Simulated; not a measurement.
# PbC2N2I2, revPBE: a self-consistent calculation at fixed positions

Program: an electronic-structure code (development build), plane waves with its own PAW datasets. The system is an isolated atom, molecule or cluster in a periodic box.

## Input

Lengths are in Å, energies in eV and positions fractional. Keys for the starting density, mixing and convergence are left out.

```yaml
crystal:
  lattice:
    - [14.148131, 0.0, 0.0]
    - [0.0, 14.148131, 0.0]
    - [0.0, 0.0, 14.148131]
  atoms:
    - { symbol: Pb, position: [0.5, 0.5, 0.5] }
    - { symbol: C, position: [0.593299039, 0.593299039, 0.593299039] }
    - { symbol: "N", position: [0.640635772, 0.640635772, 0.640635772] }
    - { symbol: C, position: [0.593299039, 0.406700961, 0.406700961] }
    - { symbol: "N", position: [0.640635772, 0.359364228, 0.359364228] }
    - { symbol: I, position: [0.385973412, 0.614026588, 0.385973412] }
    - { symbol: I, position: [0.385973412, 0.385973412, 0.614026588] }
kpoints:
  mp_grid: { grid: [1, 1, 1], shift: [0.0, 0.0, 0.0] }
magnetization:
  spin_polarized: false
scf:
  occupations: { method: fermi_dirac }
  lower_state_search: "off"
hamiltonian:
  pseudopotentials: { kind: paw }
  xc: revpbe
basis:
  ecutwfc: 420
```

## Result

- Free energy: -28227.0842 eV per cell, -4032.4406 eV per atom (its zero depends on the PAW datasets)
- Energy extrapolated to zero smearing: -28227.0837 eV per cell
- Valence electrons: 66
- k-points at the start of the run: 1
- Spin: not polarised

Electrons near each atom are the smooth valence density's integral over a sphere (radii in Å: Pb 1.40, C 1.06, N 1.02, I 1.40). The spheres may overlap, only waves up to 11 Å⁻¹ are summed, and the values aren't ionic charges.

| Atom | Electrons |
|---|---|
| Pb 1 | 11.99 |
| C 2 | 4.57 |
| N 3 | 5.20 |
| C 4 | 4.57 |
| N 5 | 5.20 |
| I 6 | 15.03 |
| I 7 | 15.03 |

Long-wave Fourier components of the smooth valence density, as its integral over the cell times exp(-iG·r), in electrons:

| h k l | d, Å | Re | Im |
|---|---|---|---|
| 0 0 1 | 14.148 | -51.0 | 0.00 |
| 0 1 0 | 14.148 | -51.0 | 0.00 |
| 1 0 0 | 14.148 | -51.0 | -9.53 |
| 0 1 1 | 10.004 | 45.7 | 0.00 |
| 0 1 -1 | 10.004 | 34.8 | 0.00 |
| 1 0 1 | 10.004 | 40.2 | 7.64 |
| 1 0 -1 | 10.004 | 40.2 | 7.64 |
| 1 1 0 | 10.004 | 40.2 | 7.64 |
| 1 -1 0 | 10.004 | 40.2 | 7.64 |
| 1 1 1 | 8.168 | -37.1 | -20.5 |
| 1 1 -1 | 8.168 | -27.9 | 8.65 |
| 1 -1 1 | 8.168 | -27.9 | 8.65 |
| 1 -1 -1 | 8.168 | -37.1 | -20.5 |
| 0 0 2 | 7.074 | 17.1 | 0.00 |

This state isn't known to be the ground state.
